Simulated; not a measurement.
# Nd4Ge8Ni4, PBE: a self-consistent calculation at fixed positions

Program: an electronic-structure code (development build), plane waves with its own PAW datasets. The cell is a known structure type with other elements put in, then strained and with its atoms displaced. It was generated, and needn't be a real material.

## Input

Lengths are in Å, energies in eV and positions fractional. Keys for the starting density, mixing and convergence are left out.

```yaml
crystal:
  lattice:
    - [0.007721, 8.829282, 0.013905]
    - [4.154045, 0.00364, 0.010102]
    - [2.06185, 4.404112, -7.844763]
  atoms:
    - { symbol: Nd, position: [0.694093, 0.220106, 0.587663] }
    - { symbol: Nd, position: [0.28883, 0.823361, 0.414025] }
    - { symbol: Nd, position: [0.291522, 0.989231, 0.992775] }
    - { symbol: Nd, position: [0.713937, 0.014967, 0.999499] }
    - { symbol: Ge, position: [0.912511, 0.419914, 0.163233] }
    - { symbol: Ge, position: [0.103804, 0.594466, 0.83225] }
    - { symbol: Ge, position: [0.557994, 0.578251, 0.84289] }
    - { symbol: Ge, position: [0.424561, 0.422136, 0.152997] }
    - { symbol: Ge, position: [0.345249, 0.191368, 0.626211] }
    - { symbol: Ge, position: [0.022956, 0.20787, 0.609622] }
    - { symbol: Ge, position: [0.659899, 0.809161, 0.377112] }
    - { symbol: Ge, position: [0.963736, 0.803045, 0.383796] }
    - { symbol: Ni, position: [0.585883, 0.338966, 0.306271] }
    - { symbol: Ni, position: [0.119257, 0.367924, 0.297082] }
    - { symbol: Ni, position: [0.412657, 0.648277, 0.702382] }
    - { symbol: Ni, position: [0.901219, 0.662885, 0.686524] }
kpoints:
  mp_grid: { grid: [3, 5, 3], shift: [0.5, 0.5, 0.0] }
magnetization:
  spin_polarized: false
scf:
  occupations: { method: fermi_dirac, width: 0.0365 }
  lower_state_search: "off"
hamiltonian:
  pseudopotentials: { kind: paw }
  xc: pbe
basis:
  ecutwfc: 420
```

## Result

- Free energy: -87045.0710 eV per cell, -5440.3169 eV per atom (its zero depends on the PAW datasets)
- Energy extrapolated to zero smearing: -87044.8304 eV per cell
- Valence electrons: 240
- k-points at the start of the run: 23
- Spin: not polarised

Electrons near each atom are the smooth valence density's integral over a sphere (radii in Å: Nd 1.40, Ge 1.40, Ni 1.38). The spheres may overlap, only waves up to 11 Å⁻¹ are summed, and the values aren't ionic charges.

| Atom | Electrons |
|---|---|
| Nd 1 | 11.72 |
| Nd 2 | 11.70 |
| Nd 3 | 11.59 |
| Nd 4 | 11.54 |
| Ge 5 | 12.88 |
| Ge 6 | 12.88 |
| Ge 7 | 13.39 |
| Ge 8 | 13.30 |
| Ge 9 | 13.14 |
| Ge 10 | 13.21 |
| Ge 11 | 13.15 |
| Ge 12 | 13.15 |
| Ni 13 | 17.91 |
| Ni 14 | 17.91 |
| Ni 15 | 18.12 |
| Ni 16 | 17.91 |

Long-wave Fourier components of the smooth valence density, as its integral over the cell times exp(-iG·r), in electrons:

| h k l | d, Å | Re | Im |
|---|---|---|---|
| 0 0 1 | 7.857 | -29.7 | 0.58 |
| 1 0 0 | 7.708 | -7.06 | -3.26 |
| 1 0 1 | 7.687 | -3.99 | -4.64 |
| 1 0 -1 | 4.511 | -17.5 | -0.86 |
| 1 0 2 | 4.499 | -3.58 | 0.15 |
| 2 0 1 | 4.415 | -33.7 | 5.16 |
| 0 1 0 | 4.021 | -36.3 | 0.69 |
| 0 1 1 | 4.011 | -35.2 | 0.33 |
| 0 0 2 | 3.928 | -37.4 | -0.73 |
| 2 0 0 | 3.854 | 25.1 | 1.10 |
| 2 0 2 | 3.844 | 28.0 | -3.67 |
| 1 1 1 | 3.761 | 11.4 | 4.43 |
| 1 -1 0 | 3.756 | 3.76 | -1.28 |
| 1 1 0 | 3.400 | -5.29 | 6.60 |

This state isn't known to be the ground state.
